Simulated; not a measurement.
# HPt, r2SCAN: a self-consistent calculation at fixed positions

Program: an electronic-structure code (development build), plane waves with its own PAW datasets. The cell is a known structure type with other elements put in, at an estimated volume. It was generated, and needn't be a real material.

## Input

Lengths are in Å, energies in eV and positions fractional. Keys for the starting density, mixing and convergence are left out.

```yaml
crystal:
  lattice:
    - [3.46352, 0.0, 0.0]
    - [-0.032642, 3.463364, 0.0]
    - [-0.032642, -0.032954, 3.463208]
  atoms:
    - { symbol: H, position: [0.0, 0.0, 0.0] }
    - { symbol: Pt, position: [0.5, 0.5, 0.5] }
kpoints:
  mp_grid: { grid: [5, 5, 5], shift: [0.0, 0.0, 0.0] }
magnetization:
  spin_polarized: false
scf:
  occupations: { method: fermi_dirac, width: 0.1311 }
  lower_state_search: "off"
hamiltonian:
  pseudopotentials: { kind: paw }
  xc: r2scan
basis:
  ecutwfc: 500
```

## Result

- Free energy: -12547.9128 eV per cell, -6273.9564 eV per atom (its zero depends on the PAW datasets)
- Energy extrapolated to zero smearing: -12547.8462 eV per cell
- Valence electrons: 19
- k-points at the start of the run: 19
- Spin: not polarised

Electrons near each atom are the smooth valence density's integral over a sphere (radii in Å: H 0.66, Pt 1.40). The spheres may overlap, only waves up to 11 Å⁻¹ are summed, and the values aren't ionic charges.

| Atom | Electrons |
|---|---|
| H 1 | 0.39 |
| Pt 2 | 16.38 |

Long-wave Fourier components of the smooth valence density, as the integral over the cell of the density times exp(-iG·r), in electrons:

| h k l | d, Å | Re | Im |
|---|---|---|---|
| 0 1 0 | 3.463 | -11.5 | 0.00 |
| 1 0 0 | 3.463 | -11.5 | 0.00 |
| 0 0 1 | 3.463 | -11.5 | 0.00 |
| 1 0 -1 | 2.461 | 9.20 | 0.00 |
| 1 -1 0 | 2.461 | 9.20 | 0.00 |
| 0 1 -1 | 2.461 | 9.20 | 0.00 |
| 1 1 0 | 2.437 | 9.09 | 0.00 |
| 1 0 1 | 2.437 | 9.09 | 0.00 |
| 0 1 1 | 2.437 | 9.09 | 0.00 |
| 1 1 -1 | 2.006 | -6.26 | 0.00 |
| 1 -1 1 | 2.006 | -6.26 | 0.00 |
| 1 -1 -1 | 2.006 | -6.26 | 0.00 |
| 1 1 1 | 1.981 | -6.13 | 0.00 |
| 0 2 0 | 1.732 | 5.10 | 0.00 |

This state isn't known to be the ground state.
